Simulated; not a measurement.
# C4O4, PBEsol: a self-consistent calculation at fixed positions

Program: an electronic-structure code (development build), plane waves with its own PAW datasets. The cell is strained, with displaced atoms. It was generated, and needn't be a real material.

## Input

Lengths are in Å, energies in eV and positions fractional. Keys for the starting density, mixing and convergence are left out.

```yaml
crystal:
  lattice:
    - [5.64993914, 0.00418201, -0.12263812]
    - [0.00418201, 5.55126419, 0.1447426]
    - [-0.12263812, 0.1447426, 5.63707333]
  atoms:
    - { symbol: C, position: [0.94913388, 0.95778154, 0.95776351] }
    - { symbol: C, position: [0.53282648, 0.03940987, 0.46014428] }
    - { symbol: C, position: [0.46354598, 0.54470751, 0.06001502] }
    - { symbol: C, position: [0.0286149, 0.44553882, 0.53975439] }
    - { symbol: O, position: [0.0672307, 0.0710933, 0.06500354] }
    - { symbol: O, position: [0.44265911, 0.9316947, 0.56113723] }
    - { symbol: O, position: [0.56805395, 0.43224891, 0.94155603] }
    - { symbol: O, position: [0.93082013, 0.57042868, 0.42647643] }
kpoints:
  mp_grid: { grid: [3, 3, 3], shift: [0.5, 0.0, 0.5] }
magnetization:
  spin_polarized: false
scf:
  occupations: { method: fermi_dirac }
  lower_state_search: "off"
hamiltonian:
  pseudopotentials: { kind: paw }
  xc: pbesol
basis:
  ecutwfc: 420
```

## Result

- Free energy: -3218.8416 eV per cell, -402.3552 eV per atom (its zero depends on the PAW datasets)
- Energy extrapolated to zero smearing: -3218.8416 eV per cell
- Valence electrons: 40
- k-points at the start of the run: 14
- Spin: not polarised

Electrons near each atom are the smooth valence density's integral over a sphere (radii in Å: C 1.06, O 0.95). The spheres may overlap, only waves up to 11 Å⁻¹ are summed, and the values aren't ionic charges.

| Atom | Electrons |
|---|---|
| C 1 | 4.91 |
| C 2 | 5.76 |
| C 3 | 4.77 |
| C 4 | 5.17 |
| O 5 | 6.05 |
| O 6 | 6.35 |
| O 7 | 6.00 |
| O 8 | 6.14 |

Long-wave Fourier components of the smooth valence density, as its integral over the cell times exp(-iG·r), in electrons:

| h k l | d, Å | Re | Im |
|---|---|---|---|
| 1 0 0 | 5.646 | -0.24 | 0.80 |
| 0 0 1 | 5.627 | -0.02 | -0.96 |
| 0 1 0 | 5.546 | 0.12 | -0.20 |
| 1 0 -1 | 4.075 | 0.43 | 3.94 |
| 0 1 1 | 4.056 | -0.06 | -3.92 |
| 1 1 0 | 3.963 | -0.52 | -4.95 |
| 1 -1 0 | 3.950 | 0.06 | -4.16 |
| 1 0 1 | 3.902 | 0.12 | -3.93 |
| 0 1 -1 | 3.852 | -0.49 | -5.12 |
| 1 -1 -1 | 3.341 | 22.9 | 0.92 |
| 1 1 1 | 3.250 | 22.1 | 1.01 |
| 1 1 -1 | 3.230 | 22.3 | -0.52 |
| 1 -1 1 | 3.135 | 21.2 | -1.14 |
| 2 0 0 | 2.823 | 18.4 | 0.23 |

This state isn't known to be the ground state.
